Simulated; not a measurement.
# VNi2, PBE: a self-consistent calculation at fixed positions

Program: an electronic-structure code (development build), plane waves with its own PAW datasets. The cell matches entry 1523674 of the Crystallography Open Database, at 1.045 times its volume per atom.

## Input

Lengths are in Å, energies in eV and positions fractional. Keys for the starting density, mixing and convergence are left out.

```yaml
crystal:
  lattice:
    - [0.0, 0.0, 3.601229]
    - [2.59666, 0.0, 0.0]
    - [1.29833, 3.876725, -1.800615]
  atoms:
    - { symbol: V, position: [0.0, 0.0, 0.0] }
    - { symbol: Ni, position: [0.334, 0.666, 0.668] }
    - { symbol: Ni, position: [0.666, 0.334, 0.332] }
kpoints:
  mp_grid: { grid: [6, 7, 5], shift: [0.5, 0.0, 0.5] }
magnetization:
  spin_polarized: false
scf:
  occupations: { method: fermi_dirac }
  lower_state_search: "off"
hamiltonian:
  pseudopotentials: { kind: paw }
  xc: pbe
basis:
  ecutwfc: 420
```

## Result

- Free energy: -14592.5878 eV per cell, -4864.1959 eV per atom (its zero depends on the PAW datasets)
- Energy extrapolated to zero smearing: -14592.5411 eV per cell
- Valence electrons: 49
- k-points at the start of the run: 105
- Spin: not polarised

Electrons near each atom are the smooth valence density's integral over a sphere (radii in Å: V 1.40, Ni 1.38). The spheres may overlap, only waves up to 11 Å⁻¹ are summed, and the values aren't ionic charges.

| Atom | Electrons |
|---|---|
| V 1 | 12.42 |
| Ni 2 | 17.88 |
| Ni 3 | 17.88 |

Long-wave Fourier components of the smooth valence density, as its integral over the cell times exp(-iG·r), in electrons:

| h k l | d, Å | Re | Im |
|---|---|---|---|
| 0 0 1 | 3.877 | -5.09 | 0.00 |
| 1 0 0 | 3.266 | -5.43 | 0.00 |
| 1 0 -1 | 3.266 | -5.43 | 0.00 |
| 0 1 0 | 2.462 | -5.26 | 0.00 |
| 0 1 1 | 2.462 | -5.26 | 0.00 |
| 1 1 0 | 2.106 | 27.7 | 0.00 |
| 1 -1 -1 | 2.106 | 27.7 | 0.00 |
| 1 0 1 | 2.100 | 27.7 | 0.00 |
| 1 0 -2 | 2.100 | 27.7 | 0.00 |
| 0 0 2 | 1.938 | -5.01 | 0.00 |
| 1 1 1 | 1.851 | -4.48 | 0.00 |
| 1 1 -1 | 1.851 | -4.48 | 0.00 |
| 1 -1 0 | 1.851 | -4.48 | 0.00 |
| 1 -1 -2 | 1.851 | -4.48 | 0.00 |

This state isn't known to be the ground state.
